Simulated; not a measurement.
# Nd2Pd2P2, PBE: a self-consistent calculation at fixed positions

Program: an electronic-structure code (development build), plane waves with its own PAW datasets. The cell is strained, with displaced atoms. It was generated, and needn't be a real material.

## Input

Lengths are in Å, energies in eV and positions fractional. Keys for the starting density, mixing and convergence are left out.

```yaml
crystal:
  lattice:
    - [2.064294, 3.582203, -0.01843]
    - [-2.090196, 3.597157, -0.019829]
    - [0.002547, -0.040192, 7.566199]
  atoms:
    - { symbol: Nd, position: [0.954881, 0.040159, 0.485504] }
    - { symbol: Nd, position: [0.981666, 0.049856, 0.976447] }
    - { symbol: Pd, position: [0.680246, 0.658897, 0.770042] }
    - { symbol: Pd, position: [0.258987, 0.386272, 0.246049] }
    - { symbol: P, position: [0.302542, 0.339242, 0.756165] }
    - { symbol: P, position: [0.663328, 0.665631, 0.254027] }
kpoints:
  mp_grid: { grid: [5, 5, 3], shift: [0.5, 0.0, 0.5] }
magnetization:
  spin_polarized: false
scf:
  occupations: { method: fermi_dirac }
  lower_state_search: "off"
hamiltonian:
  pseudopotentials: { kind: paw }
  xc: pbe
basis:
  ecutwfc: 420
```

## Result

- Free energy: -30122.3025 eV per cell, -5020.3838 eV per atom (its zero depends on the PAW datasets)
- Energy extrapolated to zero smearing: -30121.7197 eV per cell
- Valence electrons: 74
- k-points at the start of the run: 38
- Spin: not polarised

Electrons near each atom are the smooth valence density's integral over a sphere (radii in Å: Nd 1.40, Pd 1.40, P 1.39). The spheres may overlap, only waves up to 11 Å⁻¹ are summed, and the values aren't ionic charges.

| Atom | Electrons |
|---|---|
| Nd 1 | 11.58 |
| Nd 2 | 11.67 |
| Pd 3 | 17.69 |
| Pd 4 | 17.69 |
| P 5 | 4.96 |
| P 6 | 5.02 |

Long-wave Fourier components of the smooth valence density, as its integral over the cell times exp(-iG·r), in electrons:

| h k l | d, Å | Re | Im |
|---|---|---|---|
| 0 0 1 | 7.566 | 2.50 | 0.56 |
| 0 0 2 | 3.783 | -15.7 | 7.11 |
| 0 1 0 | 3.607 | -4.38 | -2.04 |
| 1 1 0 | 3.590 | -2.04 | -2.36 |
| 1 0 0 | 3.585 | 7.19 | 1.71 |
| 0 1 -1 | 3.263 | 13.3 | -2.46 |
| 1 1 -1 | 3.256 | -18.1 | -3.71 |
| 0 1 1 | 3.248 | -15.8 | 3.60 |
| 1 0 -1 | 3.245 | 19.1 | 3.46 |
| 1 0 1 | 3.233 | -20.0 | -3.89 |
| 1 1 1 | 3.230 | 15.6 | -1.48 |
| 0 1 -2 | 2.618 | 26.3 | -5.92 |
| 1 1 -2 | 2.618 | 20.5 | -1.76 |
| 1 0 -2 | 2.608 | 19.2 | 2.02 |

This state isn't known to be the ground state.
